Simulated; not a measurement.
# Hf2Sb2S4Br2, a composed functional: a self-consistent calculation at fixed positions

Program: an electronic-structure code (development build), plane waves with its own PAW datasets. The cell is a known structure type with other elements put in, at an estimated volume. It was generated, and needn't be a real material.

## Input

Lengths are in Å, energies in eV and positions fractional. Keys for the starting density, mixing and convergence are left out.

```yaml
crystal:
  lattice:
    - [0.0, 3.92579, 0.0]
    - [6.45769, -1.962895, 0.0]
    - [0.170533, 0.0, -9.769915]
  atoms:
    - { symbol: Hf, position: [0.0, 0.0, 0.5] }
    - { symbol: Sb, position: [0.291, 0.582, 0.8094] }
    - { symbol: Sb, position: [0.709, 0.418, 0.1906] }
    - { symbol: S, position: [0.924, 0.848, 0.757] }
    - { symbol: S, position: [0.076, 0.152, 0.243] }
    - { symbol: Br, position: [0.366, 0.732, 0.4299] }
    - { symbol: Br, position: [0.634, 0.268, 0.5701] }
    - { symbol: S, position: [0.36, 0.72, 0.04884] }
    - { symbol: S, position: [0.64, 0.28, 0.95116] }
    - { symbol: Hf, position: [0.0, 0.0, 0.0] }
kpoints:
  mp_grid: { grid: [4, 2, 1], shift: [0, 0, 0] }
magnetization:
  spin_polarized: false
scf:
  occupations: { method: fermi_dirac, width: 0.0185 }
hamiltonian:
  pseudopotentials: { kind: paw }
  xc:
    exchange: hjs_pbesol
    correlation: pbesol
    exx: { coeff: 0.187, omega: 0.244 }
basis:
  ecutwfc: 420
```

## Result

The hybrid ran on the mesh above. Its free energy and density were then corrected to a 5×3×2 mesh, by adding the change that a PBEsol run showed between the two meshes.

- Free energy: -53154.9661 eV per cell, -5315.4966 eV per atom (its zero depends on the PAW datasets)
- Valence electrons: 120
- k-points at the start of the run: 6
- Spin: not polarised

Electrons near each atom are the smooth valence density's integral over a sphere (radii in Å: Hf 1.40, Sb 1.40, S 1.32, Br 1.40). The spheres may overlap, only waves up to 11 Å⁻¹ are summed, and the values aren't ionic charges.

| Atom | Electrons |
|---|---|
| Hf 1 | 23.82 |
| Sb 2 | 12.93 |
| Sb 3 | 12.93 |
| S 4 | 5.38 |
| S 5 | 5.38 |
| Br 6 | 6.12 |
| Br 7 | 6.12 |
| S 8 | 5.33 |
| S 9 | 5.33 |
| Hf 10 | 23.82 |

Long-wave Fourier components of the smooth valence density, as its integral over the cell times exp(-iG·r), in electrons:

| h k l | d, Å | Re | Im |
|---|---|---|---|
| 0 0 1 | 9.770 | 9.68 | 0.00 |
| 0 1 0 | 6.457 | 26.7 | 0.00 |
| 0 1 1 | 5.430 | -19.7 | 0.00 |
| 0 1 -1 | 5.344 | 3.41 | 0.00 |
| 0 0 2 | 4.885 | 30.9 | 0.00 |
| 0 1 2 | 3.929 | 37.7 | 0.00 |
| 0 1 -2 | 3.863 | 56.9 | 0.00 |
| 1 0 0 | 3.756 | 30.5 | 0.00 |
| 1 -1 0 | 3.756 | 30.5 | 0.00 |
| 1 0 1 | 3.512 | 9.83 | 0.00 |
| 1 -1 -1 | 3.512 | 9.80 | 0.00 |
| 1 0 -1 | 3.500 | -12.1 | 0.00 |
| 1 -1 1 | 3.500 | -12.1 | 0.00 |
| 0 0 3 | 3.257 | -15.6 | 0.00 |

This state isn't known to be the ground state.
